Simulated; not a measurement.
# CuCl2Ca2O2, PBE with spin-orbit coupling: a self-consistent calculation at fixed positions

Program: an electronic-structure code (development build), plane waves with its own PAW datasets. The cell matches entry 1550295 of the Crystallography Open Database, at 0.973 times its volume per atom.

## Input

Lengths are in Å, energies in eV and positions fractional. Keys for the starting density, mixing and convergence are left out.

```yaml
crystal:
  lattice:
    - [-1.91643609, 1.91643609, 7.44779186]
    - [1.91643609, -1.91643609, 7.44779186]
    - [1.91643609, 1.91643609, -7.44779186]
  atoms:
    - { symbol: Cu, position: [0.5, 0.5, 0.0], spin: 1, spin_axis: [0.2418, 0.2418, -0.93971] }
    - { symbol: Cl, position: [0.31738, 0.31738, 0.0] }
    - { symbol: Cl, position: [0.68262, 0.68262, 0.0] }
    - { symbol: Ca, position: [0.10434, 0.10434, 0.0] }
    - { symbol: Ca, position: [0.89566, 0.89566, 0.0] }
    - { symbol: O, position: [0.5, 0.0, 0.5] }
    - { symbol: O, position: [0.0, 0.5, 0.5] }
kpoints:
  mp_grid: { grid: [5, 5, 7], shift: [0.0, 0.0, 0.0] }
magnetization:
  noncollinear: true
  spin_orbit: true
scf:
  occupations: { method: fermi_dirac }
hamiltonian:
  pseudopotentials: { kind: paw_fr }
  xc: pbe
basis:
  ecutwfc: 420
```

## Result

- Free energy: -13562.4431 eV per cell, -1937.4919 eV per atom (its zero depends on the PAW datasets)
- Energy extrapolated to zero smearing: -13562.4284 eV per cell
- Valence electrons: 65
- k-points at the start of the run: 54
- Spin: spinor wavefunctions, with every site's spin moment under 0.01 μB

Electrons near each atom are the smooth valence density's integral over a sphere (radii in Å: Cu 1.40, Cl 1.28, Ca 1.40, O 0.95). The spheres may overlap, only waves up to 11 Å⁻¹ are summed, and the values aren't ionic charges.

| Atom | Electrons |
|---|---|
| Cu 1 | 19.40 |
| Cl 2 | 6.27 |
| Cl 3 | 6.27 |
| Ca 4 | 8.50 |
| Ca 5 | 8.50 |
| O 6 | 5.71 |
| O 7 | 5.71 |

Long-wave Fourier components of the smooth valence density, as its integral over the cell times exp(-iG·r), in electrons:

| h k l | d, Å | Re | Im |
|---|---|---|---|
| 1 1 -1 | 7.448 | 25.8 | 0.00 |
| 2 2 -2 | 3.724 | 13.3 | 0.00 |
| 1 0 -1 | 3.712 | -9.00 | 0.00 |
| 0 1 0 | 3.712 | -9.00 | 0.00 |
| 0 1 -1 | 3.712 | -9.00 | 0.00 |
| 1 0 0 | 3.712 | -9.00 | 0.00 |
| 2 1 -2 | 3.034 | -12.0 | 0.00 |
| 1 2 -2 | 3.034 | -12.0 | 0.00 |
| 1 2 -1 | 3.034 | -12.0 | 0.00 |
| 2 1 -1 | 3.034 | -12.0 | 0.00 |
| 1 -1 0 | 2.710 | 21.7 | 0.00 |
| 0 0 1 | 2.710 | 21.7 | 0.00 |
| 2 0 -1 | 2.547 | 4.34 | 0.00 |
| 0 2 -1 | 2.547 | 4.34 | 0.00 |

This state isn't known to be the ground state.
